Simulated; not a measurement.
# S2Si2Sm2, PBE +U: a self-consistent calculation at fixed positions

Program: an electronic-structure code (development build), plane waves with its own PAW datasets. The cell is a known structure type with other elements put in, at an estimated volume. It was generated, and needn't be a real material.

## Input

Lengths are in Å, energies in eV and positions fractional. Keys for the starting density, mixing and convergence are left out.

```yaml
crystal:
  lattice:
    - [3.75094382, 0.0, 0.0]
    - [0.0, 3.75094382, 0.0]
    - [0.0, 0.0, 8.52535343]
  atoms:
    - { symbol: S, position: [0.0, 0.5, 0.622] }
    - { symbol: S, position: [0.5, 0.0, 0.378] }
    - { symbol: Si, position: [0.0, 0.0, 0.0] }
    - { symbol: Si, position: [0.5, 0.5, 0.0] }
    - { symbol: Sm, position: [0.0, 0.5, 0.2725] }
    - { symbol: Sm, position: [0.5, 0.0, 0.7275] }
kpoints:
  mp_grid: { grid: [5, 5, 2], shift: [0.5, 0.5, 0.5] }
magnetization:
  spin_polarized: true
scf:
  occupations: { method: fermi_dirac }
hamiltonian:
  pseudopotentials: { kind: paw }
  xc: pbe
  hubbard:
    projectors: all-electron-ortho-atomic
    sites: [{ species: Sm, l: f, u_eff: 3.25 }]
basis:
  ecutwfc: 420
```

## Result

- Free energy: -19569.1640 eV per cell, -3261.5273 eV per atom (its zero depends on the PAW datasets)
- Energy extrapolated to zero smearing: -19569.0904 eV per cell
- Valence electrons: 52
- k-points at the start of the run: 25 (the crystal's symmetry wasn't imposed)
- Spin: collinear
- Total spin moment of the cell: about 10.7 μB

Electrons near each atom are the smooth valence density's integral over a sphere (radii in Å: S 1.32, Si 1.40, Sm 1.40). The spheres may overlap, only waves up to 11 Å⁻¹ are summed, and the values aren't ionic charges. The spin moments are the program's own, from other spheres that don't overlap.

| Atom | Electrons | Spin moment, μB |
|---|---|---|
| S 1 | 5.41 | -0.09 |
| S 2 | 5.41 | -0.09 |
| Si 3 | 3.28 | 0.04 |
| Si 4 | 3.28 | 0.04 |
| Sm 5 | 13.74 | 5.14 |
| Sm 6 | 13.74 | 5.14 |

Long-wave Fourier components of the smooth valence density, as its integral over the cell times exp(-iG·r), in electrons:

| h k l | d, Å | Re | Im |
|---|---|---|---|
| 0 0 1 | 8.525 | -5.10 | 0.00 |
| 0 0 2 | 4.263 | -17.3 | 0.00 |
| 0 1 1 | 3.433 | 0.00 | 14.7 |
| 0 1 -1 | 3.433 | 0.00 | -14.7 |
| 1 0 1 | 3.433 | 0.00 | -14.7 |
| 1 0 -1 | 3.433 | 0.00 | 14.7 |
| 0 0 3 | 2.842 | 11.6 | 0.00 |
| 0 1 2 | 2.816 | 0.00 | 0.31 |
| 0 1 -2 | 2.816 | 0.00 | -0.31 |
| 1 0 2 | 2.816 | 0.00 | -0.31 |
| 1 0 -2 | 2.816 | 0.00 | 0.31 |
| 1 1 0 | 2.652 | -17.9 | 0.00 |
| 1 -1 0 | 2.652 | -17.9 | 0.00 |
| 1 1 1 | 2.533 | 5.73 | 0.00 |

This state isn't known to be the ground state. An open f shell has many self-consistent states, and a run often ends in a higher one.
